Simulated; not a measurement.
# B2Os3Lu, a composed functional: a self-consistent calculation at fixed positions

Program: an electronic-structure code (development build), plane waves with its own PAW datasets. The cell is strained, with displaced atoms. It was generated, and needn't be a real material.

## Input

Lengths are in Å, energies in eV and positions fractional. Keys for the starting density, mixing and convergence are left out.

```yaml
crystal:
  lattice:
    - [5.400689, 0.014927, 0.011422]
    - [-2.687418, 4.653171, -0.027354]
    - [0.006415, -0.014037, 3.017732]
  atoms:
    - { symbol: B, position: [0.33372, 0.664635, 0.998629] }
    - { symbol: B, position: [0.669276, 0.335665, 0.998436] }
    - { symbol: Os, position: [0.502926, 0.995083, 0.486284] }
    - { symbol: Os, position: [0.50823, 0.503195, 0.499924] }
    - { symbol: Os, position: [0.005631, 0.500609, 0.500174] }
    - { symbol: Lu, position: [0.001653, 0.004193, 0.007473] }
kpoints:
  mp_grid: { grid: [2, 2, 4], shift: [0, 0, 0] }
magnetization:
  spin_polarized: false
scf:
  occupations: { method: fermi_dirac }
hamiltonian:
  pseudopotentials: { kind: paw }
  xc:
    exchange: pbe
    correlation: pbe
    exx: { coeff: 0.345, omega: 0.285 }
basis:
  ecutwfc: 420
```

## Result

The hybrid ran on the mesh above. Its free energy and density were then corrected to a 4×4×6 mesh, by adding the change that a PBE run showed between the two meshes.

- Free energy: -49205.8818 eV per cell, -8200.9803 eV per atom (its zero depends on the PAW datasets)
- Valence electrons: 79
- k-points at the start of the run: 12
- Spin: not polarised

Electrons near each atom are the smooth valence density's integral over a sphere (radii in Å: B 1.15, Os 1.40, Lu 1.40). The spheres may overlap, only waves up to 11 Å⁻¹ are summed, and the values aren't ionic charges.

| Atom | Electrons |
|---|---|
| B 1 | 3.48 |
| B 2 | 3.42 |
| Os 3 | 15.39 |
| Os 4 | 15.41 |
| Os 5 | 15.40 |
| Lu 6 | 22.97 |

Long-wave Fourier components of the smooth valence density, as its integral over the cell times exp(-iG·r), in electrons:

| h k l | d, Å | Re | Im |
|---|---|---|---|
| 1 0 0 | 4.684 | 6.29 | 0.24 |
| 1 -1 0 | 4.662 | 6.29 | 0.98 |
| 0 1 0 | 4.660 | 6.19 | 0.13 |
| 0 0 1 | 3.018 | -7.39 | -1.58 |
| 2 -1 0 | 2.700 | 10.1 | 0.75 |
| 1 1 0 | 2.700 | 10.1 | -0.97 |
| 1 -2 0 | 2.687 | 10.1 | 1.21 |
| 0 1 -1 | 2.544 | 21.8 | 0.59 |
| 1 -1 1 | 2.543 | 21.8 | -0.21 |
| 1 0 -1 | 2.538 | 21.8 | -0.34 |
| 1 0 1 | 2.536 | 21.8 | -0.48 |
| 1 -1 -1 | 2.524 | 21.6 | -0.02 |
| 0 1 1 | 2.522 | 21.7 | -2.19 |
| 2 0 0 | 2.342 | 33.3 | -1.68 |

This state isn't known to be the ground state.
